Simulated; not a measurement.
# Co2Cl4, PBE: a self-consistent calculation at fixed positions

Program: an electronic-structure code (development build), plane waves with its own PAW datasets. The cell is a known structure type with other elements put in, at an estimated volume. It was generated, and needn't be a real material.

## Input

Lengths are in Å, energies in eV and positions fractional. Keys for the starting density, mixing and convergence are left out.

```yaml
crystal:
  lattice:
    - [5.81438021, 0.0, 0.0]
    - [0.0, 5.81438021, 0.0]
    - [0.0, 0.0, 3.82209258]
  atoms:
    - { symbol: Co, position: [0.0, 0.0, 0.0], spin: 3.0 }
    - { symbol: Co, position: [0.5, 0.5, 0.5], spin: -3.0 }
    - { symbol: Cl, position: [0.304, 0.304, 0.0] }
    - { symbol: Cl, position: [0.696, 0.696, 0.0] }
    - { symbol: Cl, position: [0.804, 0.196, 0.5] }
    - { symbol: Cl, position: [0.196, 0.804, 0.5] }
kpoints:
  mp_grid: { grid: [3, 3, 5], shift: [0.0, 0.0, 0.0] }
magnetization:
  spin_polarized: true
scf:
  occupations: { method: gaussian, width: 0.0134 }
hamiltonian:
  pseudopotentials: { kind: paw }
  xc: pbe
basis:
  ecutwfc: 420
```

## Result

- Free energy: -14573.3309 eV per cell, -2428.8885 eV per atom (its zero depends on the PAW datasets)
- Energy extrapolated to zero smearing: -14573.3309 eV per cell
- Valence electrons: 62
- k-points at the start of the run: 12
- Spin: collinear
- Total spin moment of the cell: about 0.0 μB

Electrons near each atom are the smooth valence density's integral over a sphere (radii in Å: Co 1.39, Cl 1.28). The spheres may overlap, only waves up to 11 Å⁻¹ are summed, and the values aren't ionic charges. The spin moments are the program's own, from other spheres that don't overlap.

| Atom | Electrons | Spin moment, μB |
|---|---|---|
| Co 1 | 15.99 | 2.47 |
| Co 2 | 15.99 | -2.46 |
| Cl 3 | 6.22 | -0.04 |
| Cl 4 | 6.22 | -0.04 |
| Cl 5 | 6.22 | 0.04 |
| Cl 6 | 6.22 | 0.04 |

Long-wave Fourier components of the smooth valence density, as its integral over the cell times exp(-iG·r), in electrons:

| h k l | d, Å | Re | Im |
|---|---|---|---|
| 1 1 0 | 4.111 | 30.1 | 0.00 |
| 1 -1 0 | 4.111 | 30.1 | 0.00 |
| 0 1 1 | 3.194 | 20.5 | 0.00 |
| 0 1 -1 | 3.194 | 20.5 | 0.00 |
| 1 0 1 | 3.194 | 20.5 | 0.00 |
| 1 0 -1 | 3.194 | 20.5 | 0.00 |
| 0 2 0 | 2.907 | 14.2 | 0.00 |
| 2 0 0 | 2.907 | 14.2 | 0.00 |
| 1 1 1 | 2.799 | -11.2 | 0.00 |
| 1 1 -1 | 2.799 | -11.2 | 0.00 |
| 1 -1 1 | 2.799 | 11.2 | 0.00 |
| 1 -1 -1 | 2.799 | 11.2 | 0.00 |
| 1 2 0 | 2.600 | 6.56 | 0.00 |
| 1 -2 0 | 2.600 | -6.56 | 0.00 |

This state isn't known to be the ground state.
